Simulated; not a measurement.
# K2Os4, r2SCAN: a self-consistent calculation at fixed positions

Program: an electronic-structure code (development build), plane waves with its own PAW datasets. The cell is a known structure type with other elements put in, at an estimated volume. It was generated, and needn't be a real material.

## Input

Lengths are in Å, energies in eV and positions fractional. Keys for the starting density, mixing and convergence are left out.

```yaml
crystal:
  lattice:
    - [0.0, 4.000843, 4.000843]
    - [4.000843, 0.0, 4.000843]
    - [4.000843, 4.000843, 0.0]
  atoms:
    - { symbol: K, position: [0.0, 0.0, 0.0] }
    - { symbol: K, position: [0.25, 0.25, 0.25] }
    - { symbol: Os, position: [0.625, 0.625, 0.625] }
    - { symbol: Os, position: [0.125, 0.625, 0.625] }
    - { symbol: Os, position: [0.625, 0.625, 0.125] }
    - { symbol: Os, position: [0.625, 0.125, 0.625] }
kpoints:
  mp_grid: { grid: [4, 4, 4], shift: [0.0, 0.0, 0.0] }
magnetization:
  spin_polarized: false
scf:
  occupations: { method: cold, width: 0.0149 }
  lower_state_search: "off"
hamiltonian:
  pseudopotentials: { kind: paw }
  xc: r2scan
basis:
  ecutwfc: 500
```

## Result

- Free energy: -48666.4912 eV per cell, -8111.0819 eV per atom (its zero depends on the PAW datasets)
- Energy extrapolated to zero smearing: -48666.4903 eV per cell
- Valence electrons: 82
- k-points at the start of the run: 8
- Spin: not polarised

Electrons near each atom are the smooth valence density's integral over a sphere (radii in Å: K 1.40, Os 1.40). The spheres may overlap, only waves up to 11 Å⁻¹ are summed, and the values aren't ionic charges.

| Atom | Electrons |
|---|---|
| K 1 | 7.99 |
| K 2 | 7.99 |
| Os 3 | 14.55 |
| Os 4 | 14.55 |
| Os 5 | 14.55 |
| Os 6 | 14.55 |

Long-wave Fourier components of the smooth valence density, as its integral over the cell times exp(-iG·r), in electrons:

| h k l | d, Å | Re | Im |
|---|---|---|---|
| 0 0 1 | 4.620 | -10.7 | 10.7 |
| 0 1 0 | 4.620 | -10.7 | 10.7 |
| 1 0 0 | 4.620 | -10.7 | 10.7 |
| 1 1 1 | 4.620 | -10.7 | -10.7 |
| 0 1 -1 | 2.829 | 9.45 | 0.00 |
| 1 0 -1 | 2.829 | 9.45 | 0.00 |
| 1 1 2 | 2.829 | 9.45 | 0.00 |
| 1 2 1 | 2.829 | 9.45 | 0.00 |
| 1 -1 0 | 2.829 | 9.45 | 0.00 |
| 2 1 1 | 2.829 | 9.45 | 0.00 |
| 0 1 2 | 2.413 | 13.8 | 13.8 |
| 0 2 1 | 2.413 | 13.8 | 13.8 |
| 1 0 2 | 2.413 | 13.8 | 13.8 |
| 1 1 -1 | 2.413 | 13.8 | -13.8 |

This state isn't known to be the ground state.
